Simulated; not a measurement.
# Tl2Ir4Mg2, PBE: a self-consistent calculation at fixed positions

Program: an electronic-structure code (development build), plane waves with its own PAW datasets. The cell is a known structure type with other elements put in, at an estimated volume. It was generated, and needn't be a real material.

## Input

Lengths are in Å, energies in eV and positions fractional. Keys for the starting density, mixing and convergence are left out.

```yaml
crystal:
  lattice:
    - [0.0, 0.0, 5.840358]
    - [3.753989, -3.753989, 2.920179]
    - [3.753989, 3.753989, -2.920179]
  atoms:
    - { symbol: Tl, position: [0.25, 0.0, 0.0] }
    - { symbol: Tl, position: [0.75, 0.0, 0.0] }
    - { symbol: Ir, position: [0.6667, 0.5, 0.8334] }
    - { symbol: Ir, position: [0.1667, 0.1666, 0.5] }
    - { symbol: Ir, position: [0.3333, 0.5, 0.1666] }
    - { symbol: Ir, position: [0.8333, 0.8334, 0.5] }
    - { symbol: Mg, position: [0.75, 0.5, 0.5] }
    - { symbol: Mg, position: [0.25, 0.5, 0.5] }
kpoints:
  mp_grid: { grid: [4, 4, 4], shift: [0.0, 0.5, 0.5] }
magnetization:
  spin_polarized: false
scf:
  occupations: { method: fermi_dirac, width: 0.0323 }
  lower_state_search: "off"
hamiltonian:
  pseudopotentials: { kind: paw }
  xc: pbe
basis:
  ecutwfc: 420
```

## Result

- Free energy: -74464.9929 eV per cell, -9308.1241 eV per atom (its zero depends on the PAW datasets)
- Energy extrapolated to zero smearing: -74464.9793 eV per cell
- Valence electrons: 114
- k-points at the start of the run: 11
- Spin: not polarised

Electrons near each atom are the smooth valence density's integral over a sphere (radii in Å: Tl 1.40, Ir 1.40, Mg 1.40). The spheres may overlap, only waves up to 11 Å⁻¹ are summed, and the values aren't ionic charges.

| Atom | Electrons |
|---|---|
| Tl 1 | 11.23 |
| Tl 2 | 11.23 |
| Ir 3 | 15.78 |
| Ir 4 | 15.78 |
| Ir 5 | 15.78 |
| Ir 6 | 15.78 |
| Mg 7 | 10.22 |
| Mg 8 | 10.22 |

Long-wave Fourier components of the smooth valence density, as its integral over the cell times exp(-iG·r), in electrons:

| h k l | d, Å | Re | Im |
|---|---|---|---|
| 0 0 1 | 5.309 | -11.1 | 0.00 |
| 0 1 0 | 5.309 | -11.1 | 0.00 |
| 0 1 1 | 3.754 | 8.70 | 0.00 |
| 0 1 -1 | 3.754 | 8.70 | 0.00 |
| 2 1 -1 | 2.920 | 11.4 | 0.00 |
| 1 0 1 | 2.911 | -29.0 | 0.00 |
| 1 0 -2 | 2.911 | 29.0 | 0.00 |
| 1 1 1 | 2.911 | 29.0 | 0.00 |
| 1 1 -2 | 2.911 | -29.0 | 0.00 |
| 1 2 0 | 2.911 | -29.0 | 0.00 |
| 1 2 -1 | 2.911 | 29.0 | 0.00 |
| 1 -1 0 | 2.911 | 29.0 | 0.00 |
| 1 -1 -1 | 2.911 | -29.0 | 0.00 |
| 0 0 2 | 2.655 | 34.1 | 0.00 |

This state isn't known to be the ground state.
